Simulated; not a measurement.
# CuSmO2, PBE: a self-consistent calculation at fixed positions

Program: an electronic-structure code (development build), plane waves with its own PAW datasets. The cell is strained, with displaced atoms. It was generated, and needn't be a real material.

## Input

Lengths are in Å, energies in eV and positions fractional. Keys for the starting density, mixing and convergence are left out.

```yaml
crystal:
  lattice:
    - [1.808902, 3.162434, 0.043288]
    - [-1.835519, 3.177801, 0.000432]
    - [0.075538, -2.074146, 5.607053]
  atoms:
    - { symbol: Cu, position: [0.019785, 0.024295, 0.027159] }
    - { symbol: Sm, position: [0.537819, 0.515868, 0.504594] }
    - { symbol: O, position: [0.063677, 0.14314, 0.318342] }
    - { symbol: O, position: [0.888176, 0.912847, 0.672904] }
kpoints:
  mp_grid: { grid: [6, 6, 3], shift: [0.5, 0.0, 0.5] }
magnetization:
  spin_polarized: false
scf:
  occupations: { method: fermi_dirac }
  lower_state_search: "off"
hamiltonian:
  pseudopotentials: { kind: paw }
  xc: pbe
basis:
  ecutwfc: 420
```

## Result

- Free energy: -16003.3893 eV per cell, -4000.8473 eV per atom (its zero depends on the PAW datasets)
- Energy extrapolated to zero smearing: -16003.0411 eV per cell
- Valence electrons: 47
- k-points at the start of the run: 54
- Spin: not polarised

Electrons near each atom are the smooth valence density's integral over a sphere (radii in Å: Cu 1.40, Sm 1.40, O 0.95). The spheres may overlap, only waves up to 11 Å⁻¹ are summed, and the values aren't ionic charges.

| Atom | Electrons |
|---|---|
| Cu 1 | 19.30 |
| Sm 2 | 13.89 |
| O 3 | 5.85 |
| O 4 | 5.69 |

Long-wave Fourier components of the smooth valence density, as its integral over the cell times exp(-iG·r), in electrons:

| h k l | d, Å | Re | Im |
|---|---|---|---|
| 0 0 1 | 5.620 | -0.76 | -2.70 |
| 1 0 0 | 3.109 | 13.7 | 1.48 |
| 0 1 0 | 3.109 | 12.4 | -2.56 |
| 1 1 -1 | 3.107 | 12.8 | 0.81 |
| 0 1 -1 | 2.981 | 25.4 | -0.85 |
| 1 1 0 | 2.981 | 24.7 | -6.85 |
| 1 0 -1 | 2.922 | 23.4 | -0.97 |
| 0 0 2 | 2.810 | 16.3 | -5.52 |
| 1 0 1 | 2.556 | 13.2 | -7.04 |
| 0 1 1 | 2.518 | 12.5 | -4.07 |
| 1 1 -2 | 2.517 | 12.8 | -0.54 |
| 1 1 1 | 2.326 | -1.88 | -3.21 |
| 0 1 -2 | 2.326 | -1.04 | 4.32 |
| 1 0 -2 | 2.270 | -0.59 | 3.16 |

This state isn't known to be the ground state.
